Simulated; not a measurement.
# IrAg, r2SCAN: a self-consistent calculation at fixed positions

Program: an electronic-structure code (development build), plane waves with its own PAW datasets. The cell is a known structure type with other elements put in, at an estimated volume. It was generated, and needn't be a real material.

## Input

Lengths are in Å, energies in eV and positions fractional. Keys for the starting density, mixing and convergence are left out.

```yaml
crystal:
  lattice:
    - [2.92851888, 0.0, 0.0]
    - [0.0, 2.92851888, 0.0]
    - [0.0, 0.0, 3.97221532]
  atoms:
    - { symbol: Ir, position: [0.0, 0.0, 0.0] }
    - { symbol: Ag, position: [0.5, 0.5, 0.5] }
kpoints:
  mp_grid: { grid: [6, 6, 5], shift: [0.0, 0.0, 0.5] }
magnetization:
  spin_polarized: false
scf:
  occupations: { method: fermi_dirac, width: 0.0379 }
  lower_state_search: "off"
hamiltonian:
  pseudopotentials: { kind: paw }
  xc: r2scan
basis:
  ecutwfc: 500
```

## Result

- Free energy: -19551.1311 eV per cell, -9775.5655 eV per atom (its zero depends on the PAW datasets)
- Energy extrapolated to zero smearing: -19551.1213 eV per cell
- Valence electrons: 36
- k-points at the start of the run: 30
- Spin: not polarised

Electrons near each atom are the smooth valence density's integral over a sphere (radii in Å: Ir 1.40, Ag 1.40). The spheres may overlap, only waves up to 11 Å⁻¹ are summed, and the values aren't ionic charges.

| Atom | Electrons |
|---|---|
| Ir 1 | 15.73 |
| Ag 2 | 18.16 |

Long-wave Fourier components of the smooth valence density, as its integral over the cell times exp(-iG·r), in electrons:

| h k l | d, Å | Re | Im |
|---|---|---|---|
| 0 0 1 | 3.972 | -2.46 | 0.00 |
| 0 1 0 | 2.929 | -2.70 | 0.00 |
| 1 0 0 | 2.929 | -2.70 | 0.00 |
| 0 1 1 | 2.357 | 17.6 | 0.00 |
| 0 1 -1 | 2.357 | 17.6 | 0.00 |
| 1 0 1 | 2.357 | 17.6 | 0.00 |
| 1 0 -1 | 2.357 | 17.6 | 0.00 |
| 1 1 0 | 2.071 | 14.8 | 0.00 |
| 1 -1 0 | 2.071 | 14.8 | 0.00 |
| 0 0 2 | 1.986 | 13.9 | 0.00 |
| 1 1 1 | 1.836 | -2.55 | 0.00 |
| 1 1 -1 | 1.836 | -2.55 | 0.00 |
| 1 -1 1 | 1.836 | -2.55 | 0.00 |
| 1 -1 -1 | 1.836 | -2.55 | 0.00 |

This state isn't known to be the ground state.
